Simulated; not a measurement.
# S4Ga4, a composed functional: a self-consistent calculation at fixed positions

Program: an electronic-structure code (development build), plane waves with its own PAW datasets. The cell is a known structure type with other elements put in, at an estimated volume. It was generated, and needn't be a real material.

## Input

Lengths are in Å, energies in eV and positions fractional. Keys for the starting density, mixing and convergence are left out.

```yaml
crystal:
  lattice:
    - [1.826434, 3.163474, 0.0]
    - [-1.826434, 3.163474, 0.0]
    - [0.0, 0.0, 15.535671]
  atoms:
    - { symbol: S, position: [0.6667, 0.6666, 0.15] }
    - { symbol: S, position: [0.6666, 0.6667, 0.85] }
    - { symbol: Ga, position: [0.3333, 0.3334, 0.425] }
    - { symbol: Ga, position: [0.3334, 0.3333, 0.575] }
    - { symbol: Ga, position: [0.0, 0.0, 0.075] }
    - { symbol: Ga, position: [0.0, 0.0, 0.925] }
    - { symbol: S, position: [0.0, 0.0, 0.35] }
    - { symbol: S, position: [0.0, 0.0, 0.65] }
kpoints:
  mp_grid: { grid: [6, 6, 2], shift: [0.0, 0.0, 0.0] }
magnetization:
  spin_polarized: false
scf:
  occupations: { method: fermi_dirac }
  lower_state_search: "off"
hamiltonian:
  pseudopotentials: { kind: paw }
  xc: { exchange: { slater: 0.18, pbe: 0.82 }, correlation: vwn5 }
basis:
  ecutwfc: 420
```

## Result

- Free energy: -18837.5901 eV per cell, -2354.6988 eV per atom (its zero depends on the PAW datasets)
- Energy extrapolated to zero smearing: -18837.5901 eV per cell
- Valence electrons: 76
- k-points at the start of the run: 26
- Spin: not polarised

Electrons near each atom are the smooth valence density's integral over a sphere (radii in Å: S 1.32, Ga 1.40). The spheres may overlap, only waves up to 11 Å⁻¹ are summed, and the values aren't ionic charges.

| Atom | Electrons |
|---|---|
| S 1 | 5.34 |
| S 2 | 5.34 |
| Ga 3 | 12.15 |
| Ga 4 | 12.15 |
| Ga 5 | 12.15 |
| Ga 6 | 12.15 |
| S 7 | 5.33 |
| S 8 | 5.33 |

Long-wave Fourier components of the smooth valence density, as its integral over the cell times exp(-iG·r), in electrons:

| h k l | d, Å | Re | Im |
|---|---|---|---|
| 0 0 2 | 7.768 | 21.8 | 0.00 |
| 0 0 4 | 3.884 | -24.3 | 0.00 |
| 0 1 0 | 3.163 | 12.3 | -11.1 |
| 1 0 0 | 3.163 | 12.3 | -11.1 |
| 1 1 0 | 3.163 | 12.3 | 11.1 |
| 0 1 1 | 3.100 | 19.7 | 17.3 |
| 0 1 -1 | 3.100 | 19.7 | 17.3 |
| 1 0 1 | 3.100 | 19.7 | 17.3 |
| 1 0 -1 | 3.100 | 19.7 | 17.3 |
| 1 1 1 | 3.100 | 19.7 | -17.3 |
| 1 1 -1 | 3.100 | 19.7 | -17.3 |
| 0 1 2 | 2.930 | 4.58 | -10.5 |
| 0 1 -2 | 2.930 | 4.58 | -10.5 |
| 1 0 2 | 2.930 | 4.58 | -10.5 |

This state isn't known to be the ground state.
